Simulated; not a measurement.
# O2Ba2, r2SCAN: a self-consistent calculation at fixed positions

Program: an electronic-structure code (development build), plane waves with its own PAW datasets. The cell is a known structure type with other elements put in, then strained and with its atoms displaced. It was generated, and needn't be a real material.

## Input

Lengths are in Å, energies in eV and positions fractional. Keys for the starting density, mixing and convergence are left out.

```yaml
crystal:
  lattice:
    - [2.291856, 4.009634, 0.107866]
    - [-2.567123, 4.16856, -0.023593]
    - [0.140894, 0.052148, 5.025867]
  atoms:
    - { symbol: O, position: [0.015344, 0.994733, 0.996569] }
    - { symbol: O, position: [0.003854, 0.993193, 0.494801] }
    - { symbol: Ba, position: [0.335173, 0.324148, 0.240926] }
    - { symbol: Ba, position: [0.666011, 0.670505, 0.740611] }
kpoints:
  mp_grid: { grid: [5, 4, 4], shift: [0.5, 0.0, 0.0] }
magnetization:
  spin_polarized: false
scf:
  occupations: { method: fermi_dirac }
  lower_state_search: "off"
hamiltonian:
  pseudopotentials: { kind: paw }
  xc: r2scan
basis:
  ecutwfc: 500
```

## Result

- Free energy: -13066.8727 eV per cell, -3266.7182 eV per atom (its zero depends on the PAW datasets)
- Energy extrapolated to zero smearing: -13066.8513 eV per cell
- Valence electrons: 32
- k-points at the start of the run: 42
- Spin: not polarised

Electrons near each atom are the smooth valence density's integral over a sphere (radii in Å: O 0.95, Ba 1.40). The spheres may overlap, only waves up to 11 Å⁻¹ are summed, and the values aren't ionic charges.

| Atom | Electrons |
|---|---|
| O 1 | 5.44 |
| O 2 | 5.44 |
| Ba 3 | 7.35 |
| Ba 4 | 7.35 |

Long-wave Fourier components of the smooth valence density, as the integral over the cell of the density times exp(-iG·r), in electrons:

| h k l | d, Å | Re | Im |
|---|---|---|---|
| 0 0 1 | 5.019 | -0.02 | -0.06 |
| 0 1 0 | 4.295 | 5.81 | 0.33 |
| 1 1 0 | 4.082 | 5.20 | -0.32 |
| 1 0 0 | 4.049 | 5.44 | -0.63 |
| 0 1 -1 | 3.325 | 7.22 | -0.29 |
| 1 0 1 | 3.245 | -6.80 | -0.77 |
| 0 1 1 | 3.205 | -6.78 | -0.61 |
| 1 1 1 | 3.204 | 6.55 | 0.01 |
| 1 1 -1 | 3.131 | -6.31 | -0.06 |
| 1 0 -1 | 3.065 | 6.14 | -0.68 |
| 0 0 2 | 2.510 | 3.29 | -0.11 |
| 1 2 0 | 2.444 | 11.7 | 0.24 |
| 1 -1 0 | 2.423 | 11.5 | -0.81 |
| 2 1 0 | 2.307 | 10.5 | -0.55 |

This state isn't known to be the ground state.
